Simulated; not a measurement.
# La2B4C4, PBE: a self-consistent calculation at fixed positions

Program: an electronic-structure code (development build), plane waves with its own PAW datasets. The cell is strained, with displaced atoms. It was generated, and needn't be a real material.

## Input

Lengths are in Å, energies in eV and positions fractional. Keys for the starting density, mixing and convergence are left out.

```yaml
crystal:
  lattice:
    - [5.423509, 0.057135, 0.021951]
    - [0.057135, 5.403813, 0.053081]
    - [0.016086, 0.038899, 4.025815]
  atoms:
    - { symbol: La, position: [0.996641, 0.005688, 0.976953] }
    - { symbol: La, position: [0.488132, 0.490481, 0.993125] }
    - { symbol: B, position: [0.35941, 0.864921, 0.488275] }
    - { symbol: B, position: [0.136421, 0.367786, 0.49383] }
    - { symbol: B, position: [0.642788, 0.136368, 0.490937] }
    - { symbol: B, position: [0.853016, 0.635226, 0.495087] }
    - { symbol: C, position: [0.152554, 0.665829, 0.517738] }
    - { symbol: C, position: [0.352435, 0.167729, 0.492742] }
    - { symbol: C, position: [0.846176, 0.330426, 0.5019] }
    - { symbol: C, position: [0.65883, 0.843403, 0.508859] }
kpoints:
  mp_grid: { grid: [4, 4, 5], shift: [0.5, 0.0, 0.5] }
magnetization:
  spin_polarized: false
scf:
  occupations: { method: fermi_dirac, width: 0.0141 }
  lower_state_search: "off"
hamiltonian:
  pseudopotentials: { kind: paw }
  xc: pbe
basis:
  ecutwfc: 420
```

## Result

- Free energy: -14131.7146 eV per cell, -1413.1715 eV per atom (its zero depends on the PAW datasets)
- Energy extrapolated to zero smearing: -14131.7140 eV per cell
- Valence electrons: 50
- k-points at the start of the run: 40
- Spin: not polarised

Electrons near each atom are the smooth valence density's integral over a sphere (radii in Å: La 1.40, B 1.15, C 1.06). The spheres may overlap, only waves up to 11 Å⁻¹ are summed, and the values aren't ionic charges.

| Atom | Electrons |
|---|---|
| La 1 | 8.28 |
| La 2 | 8.27 |
| B 3 | 3.61 |
| B 4 | 3.71 |
| B 5 | 3.84 |
| B 6 | 3.66 |
| C 7 | 4.20 |
| C 8 | 4.23 |
| C 9 | 4.25 |
| C 10 | 4.27 |

Long-wave Fourier components of the smooth valence density, as its integral over the cell times exp(-iG·r), in electrons:

| h k l | d, Å | Re | Im |
|---|---|---|---|
| 1 0 0 | 5.423 | 0.01 | -0.15 |
| 0 1 0 | 5.402 | 0.18 | -0.89 |
| 0 0 1 | 4.025 | -7.97 | 1.18 |
| 1 1 0 | 3.868 | 5.04 | 1.07 |
| 1 -1 0 | 3.788 | 4.66 | 0.50 |
| 0 1 1 | 3.258 | -0.58 | -0.02 |
| 1 0 1 | 3.244 | -0.06 | 0.25 |
| 1 0 -1 | 3.220 | 0.00 | -1.17 |
| 0 1 -1 | 3.198 | 0.23 | -0.54 |
| 1 1 1 | 2.816 | 11.5 | 0.96 |
| 1 -1 -1 | 2.770 | 11.8 | -0.35 |
| 1 1 -1 | 2.762 | 11.5 | -0.67 |
| 1 -1 1 | 2.747 | 11.1 | 0.69 |
| 2 0 0 | 2.711 | 2.41 | 0.69 |

This state isn't known to be the ground state.
